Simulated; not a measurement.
# Lu2Te2O8, PBE: a self-consistent calculation at fixed positions

Program: an electronic-structure code (development build), plane waves with its own PAW datasets. The cell is a known structure type with other elements put in, at an estimated volume. It was generated, and needn't be a real material.

## Input

Lengths are in Å, energies in eV and positions fractional. Keys for the starting density, mixing and convergence are left out.

```yaml
crystal:
  lattice:
    - [-3.870326, 3.870326, 3.438374]
    - [3.870326, -3.870326, 3.438374]
    - [3.870326, 3.870326, -3.438374]
  atoms:
    - { symbol: Lu, position: [0.875, 0.125, 0.75] }
    - { symbol: Lu, position: [0.125, 0.875, 0.25] }
    - { symbol: Te, position: [0.625, 0.375, 0.25] }
    - { symbol: Te, position: [0.375, 0.625, 0.75] }
    - { symbol: O, position: [0.6418, 0.205, 0.4368] }
    - { symbol: O, position: [0.205, 0.2682, 0.5632] }
    - { symbol: O, position: [0.2682, 0.205, 0.0632] }
    - { symbol: O, position: [0.205, 0.6418, 0.9368] }
    - { symbol: O, position: [0.3582, 0.795, 0.5632] }
    - { symbol: O, position: [0.795, 0.3582, 0.0632] }
    - { symbol: O, position: [0.7318, 0.795, 0.9368] }
    - { symbol: O, position: [0.795, 0.7318, 0.4368] }
kpoints:
  mp_grid: { grid: [4, 4, 4], shift: [0.0, 0.0, 0.0] }
magnetization:
  spin_polarized: false
scf:
  occupations: { method: fermi_dirac, width: 0.0487 }
  lower_state_search: "off"
hamiltonian:
  pseudopotentials: { kind: paw }
  xc: pbe
basis:
  ecutwfc: 420
```

## Result

- Free energy: -47963.8245 eV per cell, -3996.9854 eV per atom (its zero depends on the PAW datasets)
- Energy extrapolated to zero smearing: -47963.8044 eV per cell
- Valence electrons: 130
- k-points at the start of the run: 13
- Spin: not polarised

Electrons near each atom are the smooth valence density's integral over a sphere (radii in Å: Lu 1.40, Te 1.40, O 0.95). The spheres may overlap, only waves up to 11 Å⁻¹ are summed, and the values aren't ionic charges.

| Atom | Electrons |
|---|---|
| Lu 1 | 22.50 |
| Lu 2 | 22.50 |
| Te 3 | 15.22 |
| Te 4 | 15.22 |
| O 5 | 5.70 |
| O 6 | 5.70 |
| O 7 | 5.70 |
| O 8 | 5.70 |
| O 9 | 5.70 |
| O 10 | 5.70 |
| O 11 | 5.70 |
| O 12 | 5.70 |

Long-wave Fourier components of the smooth valence density, as its integral over the cell times exp(-iG·r), in electrons:

| h k l | d, Å | Re | Im |
|---|---|---|---|
| 0 1 0 | 5.141 | 10.1 | 0.00 |
| 0 1 -1 | 5.141 | -10.1 | 0.00 |
| 1 0 0 | 5.141 | 10.1 | 0.00 |
| 1 0 -1 | 5.141 | 10.1 | 0.00 |
| 1 -1 1 | 3.870 | -66.4 | 0.00 |
| 1 -1 -1 | 3.870 | 66.4 | 0.00 |
| 0 1 1 | 3.092 | 0.88 | 0.00 |
| 0 1 -2 | 3.092 | -0.88 | 0.00 |
| 1 0 1 | 3.092 | -0.88 | 0.00 |
| 1 0 -2 | 3.092 | -0.88 | 0.00 |
| 1 -2 0 | 3.092 | -0.88 | 0.00 |
| 1 -2 1 | 3.092 | -0.88 | 0.00 |
| 2 -1 0 | 3.092 | -0.88 | 0.00 |
| 2 -1 -1 | 3.092 | 0.88 | 0.00 |

This state isn't known to be the ground state.
